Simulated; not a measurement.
# P12Sb2Na2, a composed functional: a self-consistent calculation at fixed positions

Program: an electronic-structure code (development build), plane waves with its own PAW datasets. The cell is a known structure type with other elements put in, at an estimated volume. It was generated, and needn't be a real material.

## Input

Lengths are in Å, energies in eV and positions fractional. Keys for the starting density, mixing and convergence are left out.

```yaml
crystal:
  lattice:
    - [5.755687, 0.0, 0.0]
    - [0.0, 5.755687, 0.0]
    - [0.0, 0.0, 9.64863]
  atoms:
    - { symbol: P, position: [0.2159, 0.3517, 0.1557] }
    - { symbol: P, position: [0.6483, 0.2159, 0.6557] }
    - { symbol: P, position: [0.7841, 0.6483, 0.1557] }
    - { symbol: P, position: [0.3517, 0.7841, 0.6557] }
    - { symbol: P, position: [0.7841, 0.6483, 0.8443] }
    - { symbol: P, position: [0.3517, 0.7841, 0.3443] }
    - { symbol: P, position: [0.2159, 0.3517, 0.8443] }
    - { symbol: P, position: [0.6483, 0.2159, 0.3443] }
    - { symbol: Sb, position: [0.0, 0.5, 0.0] }
    - { symbol: Sb, position: [0.5, 0.0, 0.5] }
    - { symbol: Na, position: [0.0, 0.0, 0.25] }
    - { symbol: Na, position: [0.0, 0.0, 0.75] }
    - { symbol: P, position: [0.7871, 0.1959, 0.0] }
    - { symbol: P, position: [0.8041, 0.7871, 0.5] }
    - { symbol: P, position: [0.2129, 0.8041, 0.0] }
    - { symbol: P, position: [0.1959, 0.2129, 0.5] }
kpoints:
  mp_grid: { grid: [3, 3, 2], shift: [0.5, 0.5, 0.0] }
magnetization:
  spin_polarized: false
scf:
  occupations: { method: cold, width: 0.099 }
  lower_state_search: "off"
hamiltonian:
  pseudopotentials: { kind: paw }
  xc: { exchange: slater, correlation: lyp }
basis:
  ecutwfc: 420
```

## Result

- Free energy: -23963.9942 eV per cell, -1497.7496 eV per atom (its zero depends on the PAW datasets)
- Energy extrapolated to zero smearing: -23963.9917 eV per cell
- Valence electrons: 108
- k-points at the start of the run: 6
- Spin: not polarised

Electrons near each atom are the smooth valence density's integral over a sphere (radii in Å: P 1.39, Sb 1.40, Na 1.40). The spheres may overlap, only waves up to 11 Å⁻¹ are summed, and the values aren't ionic charges.

| Atom | Electrons |
|---|---|
| P 1 | 4.49 |
| P 2 | 4.49 |
| P 3 | 4.49 |
| P 4 | 4.49 |
| P 5 | 4.49 |
| P 6 | 4.49 |
| P 7 | 4.49 |
| P 8 | 4.49 |
| Sb 9 | 15.03 |
| Sb 10 | 15.03 |
| Na 11 | 8.74 |
| Na 12 | 8.74 |
| P 13 | 4.43 |
| P 14 | 4.43 |
| P 15 | 4.43 |
| P 16 | 4.43 |

Long-wave Fourier components of the smooth valence density, as its integral over the cell times exp(-iG·r), in electrons:

| h k l | d, Å | Re | Im |
|---|---|---|---|
| 0 1 0 | 5.756 | 14.6 | 0.00 |
| 1 0 0 | 5.756 | 14.6 | 0.00 |
| 0 1 1 | 4.943 | -29.3 | 0.00 |
| 0 1 -1 | 4.943 | -29.3 | 0.00 |
| 1 0 1 | 4.943 | 29.3 | 0.00 |
| 1 0 -1 | 4.943 | 29.3 | 0.00 |
| 0 0 2 | 4.824 | 11.2 | 0.00 |
| 1 1 0 | 4.070 | -8.95 | 0.00 |
| 1 -1 0 | 4.070 | -8.95 | 0.00 |
| 1 1 1 | 3.750 | 0.36 | 0.00 |
| 1 1 -1 | 3.750 | 0.36 | 0.00 |
| 1 -1 1 | 3.750 | -0.36 | 0.00 |
| 1 -1 -1 | 3.750 | -0.36 | 0.00 |
| 0 1 2 | 3.697 | -10.3 | 0.00 |

This state isn't known to be the ground state.
